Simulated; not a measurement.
# I5Y2, PBE: a self-consistent calculation at fixed positions

Program: an electronic-structure code (development build), plane waves with its own PAW datasets. The cell is a crystal's, with a point defect. It was generated, and needn't be a real material.

## Input

Lengths are in Å, energies in eV and positions fractional. Keys for the starting density, mixing and convergence are left out.

```yaml
crystal:
  lattice:
    - [7.647195, 0.017409, 0.110384]
    - [-3.808521, 6.554293, 0.117657]
    - [-3.71595, 2.364516, 7.044368]
  atoms:
    - { symbol: I, position: [0.062972, 0.56433, 0.26038] }
    - { symbol: I, position: [0.413239, 0.228411, 0.23735] }
    - { symbol: I, position: [0.756288, 0.923883, 0.259549] }
    - { symbol: I, position: [0.931028, 0.415079, 0.752504] }
    - { symbol: I, position: [0.234631, 0.080108, 0.740178] }
    - { symbol: "Y", position: [0.160969, 0.824196, 0.487118] }
    - { symbol: "Y", position: [0.839522, 0.159413, 0.495828] }
kpoints:
  mp_grid: { grid: [3, 3, 3], shift: [0.0, 0.0, 0.5] }
magnetization:
  spin_polarized: false
scf:
  occupations: { method: cold, width: 0.0638 }
  lower_state_search: "off"
hamiltonian:
  pseudopotentials: { kind: paw }
  xc: pbe
basis:
  ecutwfc: 420
```

## Result

- Free energy: -45269.9670 eV per cell, -6467.1381 eV per atom (its zero depends on the PAW datasets)
- Energy extrapolated to zero smearing: -45269.9642 eV per cell
- Valence electrons: 107
- k-points at the start of the run: 14
- Spin: not polarised

Electrons near each atom are the smooth valence density's integral over a sphere (radii in Å: I 1.40, Y 1.40). The spheres may overlap, only waves up to 11 Å⁻¹ are summed, and the values aren't ionic charges.

| Atom | Electrons |
|---|---|
| I 1 | 15.16 |
| I 2 | 15.12 |
| I 3 | 15.13 |
| I 4 | 15.12 |
| I 5 | 15.11 |
| Y 6 | 8.76 |
| Y 7 | 8.81 |

Long-wave Fourier components of the smooth valence density, as its integral over the cell times exp(-iG·r), in electrons:

| h k l | d, Å | Re | Im |
|---|---|---|---|
| 0 0 1 | 7.032 | -19.7 | -16.2 |
| 1 0 0 | 6.406 | 26.0 | -7.22 |
| 1 -1 -1 | 6.297 | -1.08 | 2.89 |
| 0 1 0 | 6.170 | 10.3 | -16.4 |
| 0 1 1 | 5.704 | 3.80 | -3.71 |
| 1 -1 0 | 5.588 | -15.5 | -11.0 |
| 1 0 -1 | 5.478 | -19.7 | -12.5 |
| 1 0 1 | 4.231 | -0.81 | 11.0 |
| 1 -1 -2 | 4.122 | 4.30 | 13.9 |
| 0 1 -1 | 4.008 | -18.3 | -0.04 |
| 2 -1 -1 | 3.822 | -15.7 | -11.7 |
| 1 1 0 | 3.800 | -19.8 | 8.50 |
| 1 -2 -1 | 3.789 | -15.1 | 9.98 |
| 0 1 2 | 3.636 | 0.53 | 12.0 |

This state isn't known to be the ground state.
